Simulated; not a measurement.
# Tl2Ti2P2S10, r2SCAN: a self-consistent calculation at fixed positions

Program: an electronic-structure code (development build), plane waves with its own PAW datasets. The cell is a slab in vacuum. It was generated, and needn't be a real material.

## Input

Lengths are in Å, energies in eV and positions fractional. Keys for the starting density, mixing and convergence are left out.

```yaml
crystal:
  lattice:
    - [9.522988, 0.0, 0.0]
    - [2.356091, -9.593638, 0.0]
    - [0.0, 0.0, 20.56873008]
  atoms:
    - { symbol: Tl, position: [0.345906, 0.727986, 0.58675135] }
    - { symbol: Tl, position: [0.799828, 0.595435, 0.58526292] }
    - { symbol: Ti, position: [0.150185, 0.052539, 0.42848655] }
    - { symbol: Ti, position: [0.414095, 0.110309, 0.52573184] }
    - { symbol: P, position: [0.593732, 0.38074, 0.49904447] }
    - { symbol: P, position: [0.04214, 0.792344, 0.45141412] }
    - { symbol: S, position: [0.460127, 0.329721, 0.58481055] }
    - { symbol: S, position: [0.672051, 0.010521, 0.58029474] }
    - { symbol: S, position: [0.21328, 0.22593, 0.49954399] }
    - { symbol: S, position: [0.428824, 0.909424, 0.46368189] }
    - { symbol: S, position: [0.807733, 0.281539, 0.55226992] }
    - { symbol: S, position: [0.782754, 0.88117, 0.41324865] }
    - { symbol: S, position: [0.055018, 0.935673, 0.52994121] }
    - { symbol: S, position: [0.56604, 0.202323, 0.43666114] }
    - { symbol: S, position: [0.548645, 0.54267, 0.47245589] }
    - { symbol: S, position: [0.075925, 0.58804, 0.4958448] }
kpoints:
  mp_grid: { grid: [2, 2, 1], shift: [0.0, 0.5, 0.0] }
magnetization:
  spin_polarized: false
scf:
  occupations: { method: fermi_dirac, width: 0.053 }
  lower_state_search: "off"
hamiltonian:
  pseudopotentials: { kind: paw }
  xc: r2scan
efield:
  axis: 3
  dipole_correction: true
  amplitude: -0.289
basis:
  ecutwfc: 500
```

## Result

- Free energy: -38499.1237 eV per cell, -2406.1952 eV per atom (its zero depends on the PAW datasets)
- Energy extrapolated to zero smearing: -38499.0367 eV per cell
- Valence electrons: 120
- k-points at the start of the run: 2
- Spin: not polarised

Electrons near each atom are the smooth valence density's integral over a sphere (radii in Å: Tl 1.40, Ti 1.40, P 1.39, S 1.32). The spheres may overlap, only waves up to 11 Å⁻¹ are summed, and the values aren't ionic charges.

| Atom | Electrons |
|---|---|
| Tl 1 | 11.09 |
| Tl 2 | 11.10 |
| Ti 3 | 10.40 |
| Ti 4 | 11.07 |
| P 5 | 5.66 |
| P 6 | 4.46 |
| S 7 | 5.20 |
| S 8 | 4.93 |
| S 9 | 5.47 |
| S 10 | 5.18 |
| S 11 | 5.08 |
| S 12 | 4.90 |
| S 13 | 5.24 |
| S 14 | 5.18 |
| S 15 | 5.91 |
| S 16 | 5.20 |

Long-wave Fourier components of the smooth valence density, as its integral over the cell times exp(-iG·r), in electrons:

| h k l | d, Å | Re | Im |
|---|---|---|---|
| 0 0 1 | 20.569 | -109 | 9.58 |
| 0 0 2 | 10.284 | 81.0 | -15.2 |
| 0 1 0 | 9.594 | 13.5 | 0.96 |
| 1 0 0 | 9.248 | -14.5 | -5.61 |
| 0 1 1 | 8.694 | -16.1 | -9.14 |
| 0 1 -1 | 8.694 | -9.18 | 10.6 |
| 1 0 1 | 8.435 | 9.58 | 0.37 |
| 1 0 -1 | 8.435 | 16.7 | 12.6 |
| 1 1 0 | 7.629 | 0.56 | -3.35 |
| 1 1 1 | 7.153 | 1.46 | 3.40 |
| 1 1 -1 | 7.153 | -1.73 | 2.88 |
| 0 1 2 | 7.015 | 15.8 | 11.3 |
| 0 1 -2 | 7.015 | 5.00 | -21.1 |
| 1 0 2 | 6.877 | -3.22 | 1.36 |

This state isn't known to be the ground state.
